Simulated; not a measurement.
# Sm4Ge4Ti4, r2SCAN: a self-consistent calculation at fixed positions

Program: an electronic-structure code (development build), plane waves with its own PAW datasets. The cell is a known structure type with other elements put in, at an estimated volume. It was generated, and needn't be a real material.

## Input

Lengths are in Å, energies in eV and positions fractional. Keys for the starting density, mixing and convergence are left out.

```yaml
crystal:
  lattice:
    - [8.15817856, 0.0, 0.0]
    - [0.0, 4.07908928, 0.0]
    - [0.0, 0.0, 7.68670023]
  atoms:
    - { symbol: Sm, position: [0.125, 0.25, 0.658], spin: 5.0 }
    - { symbol: Sm, position: [0.625, 0.25, 0.658], spin: 5.0 }
    - { symbol: Sm, position: [0.375, 0.75, 0.342], spin: 5.0 }
    - { symbol: Sm, position: [0.875, 0.75, 0.342], spin: 5.0 }
    - { symbol: Ge, position: [0.125, 0.25, 0.257] }
    - { symbol: Ge, position: [0.625, 0.25, 0.257] }
    - { symbol: Ge, position: [0.375, 0.75, 0.743] }
    - { symbol: Ge, position: [0.875, 0.75, 0.743] }
    - { symbol: Ti, position: [0.375, 0.25, 0.0], spin: 1.0 }
    - { symbol: Ti, position: [0.875, 0.25, 0.0], spin: 1.0 }
    - { symbol: Ti, position: [0.125, 0.75, 0.0], spin: 1.0 }
    - { symbol: Ti, position: [0.625, 0.75, 0.0], spin: 1.0 }
kpoints:
  mp_grid: { grid: [3, 5, 3], shift: [0.0, 0.5, 0.0] }
magnetization:
  spin_polarized: true
scf:
  occupations: { method: fermi_dirac }
hamiltonian:
  pseudopotentials: { kind: paw }
  xc: r2scan
basis:
  ecutwfc: 500
```

## Result

- Free energy: -60268.9548 eV per cell, -5022.4129 eV per atom (its zero depends on the PAW datasets)
- Energy extrapolated to zero smearing: -60268.6568 eV per cell
- Valence electrons: 168
- k-points at the start of the run: 23 (the crystal's symmetry wasn't imposed)
- Spin: collinear
- Total spin moment of the cell: about 29.7 μB

Electrons near each atom are the smooth valence density's integral over a sphere (radii in Å: Sm 1.40, Ge 1.40, Ti 1.40). The spheres may overlap, only waves up to 11 Å⁻¹ are summed, and the values aren't ionic charges. The spin moments are the program's own, from other spheres that don't overlap.

| Atom | Electrons | Spin moment, μB |
|---|---|---|
| Sm 1 | 13.79 | 5.56 |
| Sm 2 | 13.79 | 5.56 |
| Sm 3 | 13.79 | 5.56 |
| Sm 4 | 13.79 | 5.56 |
| Ge 5 | 13.18 | -0.10 |
| Ge 6 | 13.18 | -0.10 |
| Ge 7 | 13.18 | -0.10 |
| Ge 8 | 13.18 | -0.10 |
| Ti 9 | 10.77 | 1.08 |
| Ti 10 | 10.77 | 1.08 |
| Ti 11 | 10.77 | 1.08 |
| Ti 12 | 10.77 | 1.08 |

Long-wave Fourier components of the smooth valence density, as its integral over the cell times exp(-iG·r), in electrons:

| h k l | d, Å | Re | Im |
|---|---|---|---|
| 0 0 1 | 7.687 | 10.3 | 0.00 |
| 0 0 2 | 3.843 | -27.0 | 0.00 |
| 0 1 1 | 3.603 | -8.84 | 0.00 |
| 0 1 -1 | 3.603 | 8.84 | 0.00 |
| 2 0 1 | 3.603 | -8.84 | 0.00 |
| 2 0 -1 | 3.603 | 8.84 | 0.00 |
| 2 1 0 | 2.884 | -43.3 | 0.00 |
| 2 -1 0 | 2.884 | 43.3 | 0.00 |
| 0 1 2 | 2.797 | -26.4 | 0.00 |
| 0 1 -2 | 2.797 | 26.4 | 0.00 |
| 2 0 2 | 2.797 | -26.3 | 0.00 |
| 2 0 -2 | 2.797 | 26.3 | 0.00 |
| 2 1 1 | 2.700 | 45.2 | 0.00 |
| 2 1 -1 | 2.700 | 45.2 | 0.00 |

This state isn't known to be the ground state. An open f shell has many self-consistent states, and a run often ends in a higher one.
